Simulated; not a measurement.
# Sc2Te2, PBE: a self-consistent calculation at fixed positions

Program: an electronic-structure code (development build), plane waves with its own PAW datasets. The cell is strained, with displaced atoms. It was generated, and needn't be a real material.

## Input

Lengths are in Å, energies in eV and positions fractional. Keys for the starting density, mixing and convergence are left out.

```yaml
crystal:
  lattice:
    - [4.041369, -0.032072, -0.00039]
    - [-2.04846, 3.521787, -0.005269]
    - [-0.000637, -0.010309, 6.734169]
  atoms:
    - { symbol: Sc, position: [0.062661, 0.092797, 0.97849] }
    - { symbol: Sc, position: [0.974911, 0.041393, 0.499674] }
    - { symbol: Te, position: [0.32262, 0.743442, 0.272515] }
    - { symbol: Te, position: [0.729409, 0.401561, 0.755272] }
kpoints:
  mp_grid: { grid: [5, 5, 3], shift: [0.0, 0.5, 0.5] }
magnetization:
  spin_polarized: false
scf:
  occupations: { method: fermi_dirac }
  lower_state_search: "off"
hamiltonian:
  pseudopotentials: { kind: paw }
  xc: pbe
basis:
  ecutwfc: 420
```

## Result

- Free energy: -18235.6487 eV per cell, -4558.9122 eV per atom (its zero depends on the PAW datasets)
- Energy extrapolated to zero smearing: -18235.6038 eV per cell
- Valence electrons: 54
- k-points at the start of the run: 38
- Spin: not polarised

Electrons near each atom are the smooth valence density's integral over a sphere (radii in Å: Sc 1.40, Te 1.40). The spheres may overlap, only waves up to 11 Å⁻¹ are summed, and the values aren't ionic charges.

| Atom | Electrons |
|---|---|
| Sc 1 | 9.65 |
| Sc 2 | 9.74 |
| Te 3 | 14.33 |
| Te 4 | 14.39 |

Long-wave Fourier components of the smooth valence density, as its integral over the cell times exp(-iG·r), in electrons:

| h k l | d, Å | Re | Im |
|---|---|---|---|
| 0 0 1 | 6.734 | -1.63 | 1.41 |
| 1 -1 0 | 3.525 | -0.80 | -0.07 |
| 0 1 0 | 3.505 | 3.81 | -1.33 |
| 1 0 0 | 3.477 | 7.62 | -0.61 |
| 0 0 2 | 3.367 | -6.78 | 5.53 |
| 1 -1 1 | 3.125 | 14.5 | 2.39 |
| 1 -1 -1 | 3.122 | -11.6 | -7.16 |
| 0 1 -1 | 3.113 | -16.9 | 3.32 |
| 0 1 1 | 3.105 | 14.6 | -10.2 |
| 1 0 -1 | 3.092 | 17.9 | -5.79 |
| 1 0 1 | 3.087 | -17.7 | 1.80 |
| 1 -1 2 | 2.437 | 18.7 | 5.53 |
| 1 -1 -2 | 2.433 | 20.4 | 6.95 |
| 0 1 -2 | 2.432 | 16.7 | -7.65 |

This state isn't known to be the ground state.
